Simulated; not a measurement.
# V2O2, PBE +U: a self-consistent calculation at fixed positions

Program: an electronic-structure code (development build), plane waves with its own PAW datasets. The cell is a known structure type with other elements put in, at an estimated volume. It was generated, and needn't be a real material.

## Input

Lengths are in Å, energies in eV and positions fractional. Keys for the starting density, mixing and convergence are left out.

```yaml
crystal:
  lattice:
    - [2.2000267, 2.2000267, 0.0]
    - [-2.2000267, 2.2000267, 0.0]
    - [0.0, 0.0, 4.4000534]
  atoms:
    - { symbol: V, position: [0.0, 0.0, 0.0], spin: 3.0 }
    - { symbol: V, position: [0.5, 0.5, 0.5], spin: -3.0 }
    - { symbol: O, position: [0.0, 0.0, 0.5] }
    - { symbol: O, position: [0.5, 0.5, 0.0] }
kpoints:
  mp_grid: { grid: [6, 6, 4], shift: [0.0, 0.0, 0.5] }
magnetization:
  spin_polarized: true
scf:
  occupations: { method: gaussian, width: 0.0296 }
hamiltonian:
  pseudopotentials: { kind: paw }
  xc: pbe
  hubbard:
    projectors: all-electron-ortho-atomic
    sites: [{ species: V, l: d, u_eff: 6.58 }]
basis:
  ecutwfc: 420
```

## Result

- Free energy: -6956.6016 eV per cell, -1739.1504 eV per atom (its zero depends on the PAW datasets)
- Energy extrapolated to zero smearing: -6956.6016 eV per cell
- Valence electrons: 38
- k-points at the start of the run: 20
- Spin: collinear
- Total spin moment of the cell: about 0.0 μB

Electrons near each atom are the smooth valence density's integral over a sphere (radii in Å: V 1.40, O 0.95). The spheres may overlap, only waves up to 11 Å⁻¹ are summed, and the values aren't ionic charges. The spin moments are the program's own, from other spheres that don't overlap.

| Atom | Electrons | Spin moment, μB |
|---|---|---|
| V 1 | 12.16 | 2.32 |
| V 2 | 12.16 | -2.32 |
| O 3 | 5.78 | -0.01 |
| O 4 | 5.78 | 0.01 |

Long-wave Fourier components of the smooth valence density, as its integral over the cell times exp(-iG·r), in electrons:

| h k l | d, Å | Re | Im |
|---|---|---|---|
| 0 1 1 | 2.540 | 6.78 | 0.00 |
| 0 1 -1 | 2.540 | 6.78 | 0.00 |
| 1 0 1 | 2.540 | 6.78 | 0.00 |
| 1 0 -1 | 2.540 | 6.78 | 0.00 |
| 0 0 2 | 2.200 | 19.8 | 0.00 |
| 1 1 0 | 2.200 | 19.8 | 0.00 |
| 1 -1 0 | 2.200 | 19.8 | 0.00 |
| 0 2 0 | 1.556 | 12.1 | 0.00 |
| 1 1 2 | 1.556 | 12.1 | 0.00 |
| 1 1 -2 | 1.556 | 12.1 | 0.00 |
| 1 -1 2 | 1.556 | 12.1 | 0.00 |
| 1 -1 -2 | 1.556 | 12.1 | 0.00 |
| 2 0 0 | 1.556 | 12.1 | 0.00 |
| 0 1 3 | 1.327 | 3.23 | 0.00 |

This state isn't known to be the ground state.
